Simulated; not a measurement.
# GdZn, r2SCAN: a self-consistent calculation at fixed positions

Program: an electronic-structure code (development build), plane waves with its own PAW datasets. The cell matches entry 1522091 of the Crystallography Open Database, at 0.969 times its volume per atom.

## Input

Lengths are in Å, energies in eV and positions fractional. Keys for the starting density, mixing and convergence are left out.

```yaml
crystal:
  lattice:
    - [3.58008819, 0.0, 0.0]
    - [0.0, 3.58008819, 0.0]
    - [0.0, 0.0, 3.58008819]
  atoms:
    - { symbol: Gd, position: [0.0, 0.0, 0.0] }
    - { symbol: Zn, position: [0.5, 0.5, 0.5] }
kpoints:
  mp_grid: { grid: [5, 5, 5], shift: [0.0, 0.0, 0.0] }
magnetization:
  spin_polarized: false
scf:
  occupations: { method: tetrahedron }
hamiltonian:
  pseudopotentials: { kind: paw }
  xc: r2scan
basis:
  ecutwfc: 500
```

## Result

- Free energy: -12664.6270 eV per cell, -6332.3135 eV per atom (its zero depends on the PAW datasets)
- Valence electrons: 30
- k-points at the start of the run: 63 (the crystal's symmetry wasn't imposed)
- Spin: not polarised

Electrons near each atom are the smooth valence density's integral over a sphere (radii in Å: Gd 1.40, Zn 1.40). The spheres may overlap, only waves up to 11 Å⁻¹ are summed, and the values aren't ionic charges.

| Atom | Electrons |
|---|---|
| Gd 1 | 15.94 |
| Zn 2 | 11.25 |

Long-wave Fourier components of the smooth valence density, as its integral over the cell times exp(-iG·r), in electrons:

| h k l | d, Å | Re | Im |
|---|---|---|---|
| 0 0 1 | 3.580 | 2.74 | 0.00 |
| 0 1 0 | 3.580 | 2.74 | 0.00 |
| 1 0 0 | 3.580 | 2.74 | 0.00 |
| 0 1 1 | 2.531 | 16.6 | 0.00 |
| 0 1 -1 | 2.531 | 16.6 | 0.00 |
| 1 0 1 | 2.531 | 16.6 | 0.00 |
| 1 0 -1 | 2.531 | 16.6 | 0.00 |
| 1 1 0 | 2.531 | 16.6 | 0.00 |
| 1 -1 0 | 2.531 | 16.6 | 0.00 |
| 1 1 1 | 2.067 | 0.61 | 0.00 |
| 1 1 -1 | 2.067 | 0.61 | 0.00 |
| 1 -1 1 | 2.067 | 0.60 | 0.00 |
| 1 -1 -1 | 2.067 | 0.61 | 0.00 |
| 0 0 2 | 1.790 | 11.3 | 0.00 |

This state isn't known to be the ground state.
